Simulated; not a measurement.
# Cd6As4, a composed functional: a self-consistent calculation at fixed positions

Program: an electronic-structure code (development build), plane waves with its own PAW datasets. The cell matches entry 5910128 of the Crystallography Open Database, at 0.994 times its volume per atom.

## Input

Lengths are in Å, energies in eV and positions fractional. Keys for the starting density, mixing and convergence are left out.

```yaml
crystal:
  lattice:
    - [2.81429984, 0.0, 0.0]
    - [0.0, 5.50884223, 0.0]
    - [0.0, 0.0, 11.4368355]
  atoms:
    - { symbol: Cd, position: [0.0, 0.5, 0.5] }
    - { symbol: Cd, position: [0.0, 0.5, 0.0] }
    - { symbol: Cd, position: [0.5, 0.0, 0.5] }
    - { symbol: Cd, position: [0.0, 0.0, 0.5] }
    - { symbol: Cd, position: [0.5, 0.0, 0.0] }
    - { symbol: Cd, position: [0.5, 0.5, 0.0] }
    - { symbol: As, position: [0.25, 0.25, 0.25] }
    - { symbol: As, position: [0.25, 0.75, 0.75] }
    - { symbol: As, position: [0.75, 0.75, 0.25] }
    - { symbol: As, position: [0.75, 0.25, 0.75] }
kpoints:
  mp_grid: { grid: [6, 3, 2], shift: [0.0, 0.0, 0.0] }
magnetization:
  spin_polarized: false
scf:
  occupations: { method: fermi_dirac }
  lower_state_search: "off"
hamiltonian:
  pseudopotentials: { kind: paw }
  xc: { exchange: { rpbe: 0.81, b88: 0.19 }, correlation: lyp }
basis:
  ecutwfc: 420
```

## Result

- Free energy: -68807.5216 eV per cell, -6880.7522 eV per atom (its zero depends on the PAW datasets)
- Energy extrapolated to zero smearing: -68807.4557 eV per cell
- Valence electrons: 180
- k-points at the start of the run: 16
- Spin: not polarised

Electrons near each atom are the smooth valence density's integral over a sphere (radii in Å: Cd 1.40, As 1.40). The spheres may overlap, only waves up to 11 Å⁻¹ are summed, and the values aren't ionic charges.

| Atom | Electrons |
|---|---|
| Cd 1 | 18.95 |
| Cd 2 | 33.28 |
| Cd 3 | 33.28 |
| Cd 4 | 33.35 |
| Cd 5 | 18.95 |
| Cd 6 | 33.35 |
| As 7 | 13.84 |
| As 8 | 13.84 |
| As 9 | 13.84 |
| As 10 | 13.84 |

Long-wave Fourier components of the smooth valence density, as its integral over the cell times exp(-iG·r), in electrons:

| h k l | d, Å | Re | Im |
|---|---|---|---|
| 0 0 2 | 5.718 | 53.0 | 0.00 |
| 0 1 1 | 4.963 | -33.8 | 0.00 |
| 0 1 -1 | 4.963 | -33.8 | 0.00 |
| 0 1 3 | 3.135 | -27.7 | 0.00 |
| 0 1 -3 | 3.135 | -27.7 | 0.00 |
| 0 0 4 | 2.859 | 117 | 0.00 |
| 0 2 0 | 2.754 | 38.0 | 0.00 |
| 1 0 1 | 2.733 | -25.1 | 0.00 |
| 1 0 -1 | 2.733 | -25.1 | 0.00 |
| 1 1 0 | 2.506 | -23.4 | 0.00 |
| 1 -1 0 | 2.506 | -23.4 | 0.00 |
| 0 2 2 | 2.482 | 105 | 0.00 |
| 0 2 -2 | 2.482 | 105 | 0.00 |
| 1 1 1 | 2.448 | 0.00 | 34.6 |

This state isn't known to be the ground state.
